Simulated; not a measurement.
# Na2C2, Hartree-Fock: a self-consistent calculation at fixed positions

Program: an electronic-structure code (development build), plane waves with its own PAW datasets. The cell matches entry 1531708 of the Crystallography Open Database, at 0.983 times its volume per atom.

## Input

Lengths are in Å, energies in eV and positions fractional. Keys for the starting density, mixing and convergence are left out.

```yaml
crystal:
  lattice:
    - [-2.082399, 3.181632, 2.677349]
    - [4.164798, 0.0, 0.0]
    - [2.082399, 3.181632, -2.677349]
  atoms:
    - { symbol: Na, position: [0.2446, 0.0, 0.2446] }
    - { symbol: Na, position: [0.7554, 0.0, 0.7554] }
    - { symbol: C, position: [0.3886, 0.3886, 0.6114] }
    - { symbol: C, position: [0.6114, 0.6114, 0.3886] }
kpoints:
  mp_grid: { grid: [3, 3, 3], shift: [0, 0, 0] }
magnetization:
  spin_polarized: false
scf:
  occupations: { method: fermi_dirac }
hamiltonian:
  pseudopotentials: { kind: paw }
  xc: hf
basis:
  ecutwfc: 420
```

## Result

The hybrid ran on the mesh above. Its free energy and density were then corrected to a 5×6×5 mesh, by adding the change that a PBE run showed between the two meshes.

- Free energy: -3445.1873 eV per cell, -861.2968 eV per atom (its zero depends on the PAW datasets)
- Valence electrons: 26
- k-points at the start of the run: 8
- Spin: not polarised

Electrons near each atom are the smooth valence density's integral over a sphere (radii in Å: Na 1.40, C 1.06). The spheres may overlap, only waves up to 11 Å⁻¹ are summed, and the values aren't ionic charges.

| Atom | Electrons |
|---|---|
| Na 1 | 8.29 |
| Na 2 | 8.29 |
| C 3 | 4.38 |
| C 4 | 4.38 |

Long-wave Fourier components of the smooth valence density, as its integral over the cell times exp(-iG·r), in electrons:

| h k l | d, Å | Re | Im |
|---|---|---|---|
| 0 0 1 | 4.097 | -4.25 | 0.00 |
| 1 0 0 | 4.097 | -4.25 | 0.00 |
| 0 1 1 | 3.485 | 6.20 | 0.00 |
| 1 -1 0 | 3.485 | 6.20 | 0.00 |
| 0 1 0 | 3.288 | 9.89 | 0.00 |
| 1 -1 -1 | 3.288 | 9.89 | 0.00 |
| 1 0 1 | 3.182 | -8.41 | 0.00 |
| 1 0 -1 | 2.677 | 13.4 | 0.00 |
| 0 1 2 | 2.286 | -14.1 | 0.00 |
| 1 1 1 | 2.286 | -14.1 | 0.00 |
| 1 -1 1 | 2.286 | -14.1 | 0.00 |
| 2 -1 0 | 2.286 | -14.1 | 0.00 |
| 0 1 -1 | 2.123 | 0.81 | 0.00 |
| 1 1 0 | 2.123 | 0.81 | 0.00 |

This state isn't known to be the ground state.
